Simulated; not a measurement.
# Au4Ba4Sb3, PBE: a self-consistent calculation at fixed positions

Program: an electronic-structure code (development build), plane waves with its own PAW datasets. The cell is a crystal's, with a point defect. It was generated, and needn't be a real material.

## Input

Lengths are in Å, energies in eV and positions fractional. Keys for the starting density, mixing and convergence are left out.

```yaml
crystal:
  lattice:
    - [7.207575, 4.279351, -0.066144]
    - [-2.345922, 4.181312, 0.096824]
    - [-0.159638, 0.126868, 9.408854]
  atoms:
    - { symbol: Au, position: [0.997191, 0.983112, 0.004182] }
    - { symbol: Au, position: [0.503109, 0.5109, 0.998447] }
    - { symbol: Au, position: [0.001624, 0.995254, 0.500163] }
    - { symbol: Au, position: [0.500936, 0.504162, 0.506828] }
    - { symbol: Ba, position: [0.170857, 0.496698, 0.253304] }
    - { symbol: Ba, position: [0.665131, 0.994562, 0.246748] }
    - { symbol: Ba, position: [0.335722, 0.995327, 0.751119] }
    - { symbol: Ba, position: [0.837219, 0.504072, 0.750132] }
    - { symbol: Sb, position: [0.668961, 0.995206, 0.755149] }
    - { symbol: Sb, position: [0.337416, 0.016704, 0.248319] }
    - { symbol: Sb, position: [0.840302, 0.506817, 0.247754] }
kpoints:
  mp_grid: { grid: [2, 4, 2], shift: [0.5, 0.5, 0.5] }
magnetization:
  spin_polarized: false
scf:
  occupations: { method: fermi_dirac }
  lower_state_search: "off"
hamiltonian:
  pseudopotentials: { kind: paw }
  xc: pbe
basis:
  ecutwfc: 420
```

## Result

- Free energy: -95845.4963 eV per cell, -8713.2269 eV per atom (its zero depends on the PAW datasets)
- Energy extrapolated to zero smearing: -95845.3730 eV per cell
- Valence electrons: 161
- k-points at the start of the run: 8
- Spin: not polarised

Electrons near each atom are the smooth valence density's integral over a sphere (radii in Å: Au 1.40, Ba 1.40, Sb 1.40). The spheres may overlap, only waves up to 11 Å⁻¹ are summed, and the values aren't ionic charges.

| Atom | Electrons |
|---|---|
| Au 1 | 17.70 |
| Au 2 | 17.68 |
| Au 3 | 17.70 |
| Au 4 | 17.69 |
| Ba 5 | 7.64 |
| Ba 6 | 7.62 |
| Ba 7 | 7.41 |
| Ba 8 | 7.53 |
| Sb 9 | 13.33 |
| Sb 10 | 13.30 |
| Sb 11 | 13.29 |

Long-wave Fourier components of the smooth valence density, as its integral over the cell times exp(-iG·r), in electrons:

| h k l | d, Å | Re | Im |
|---|---|---|---|
| 0 0 1 | 9.402 | 0.88 | -13.7 |
| 1 0 0 | 8.379 | -6.76 | 12.5 |
| 1 0 -1 | 6.308 | 11.4 | 9.00 |
| 1 0 1 | 6.205 | -12.2 | -6.28 |
| 0 1 0 | 4.790 | 12.0 | 3.67 |
| 0 0 2 | 4.701 | 1.99 | -1.61 |
| 0 1 1 | 4.340 | -0.75 | 12.2 |
| 1 1 0 | 4.204 | 28.8 | -8.14 |
| 0 1 -1 | 4.200 | 1.77 | -8.49 |
| 2 0 0 | 4.189 | 32.8 | 10.3 |
| 1 0 -2 | 4.129 | 5.55 | -9.17 |
| 1 -1 0 | 4.114 | 32.5 | -10.4 |
| 1 0 2 | 4.071 | 5.29 | -9.19 |
| 1 1 1 | 3.877 | -9.65 | 8.37 |

This state isn't known to be the ground state.
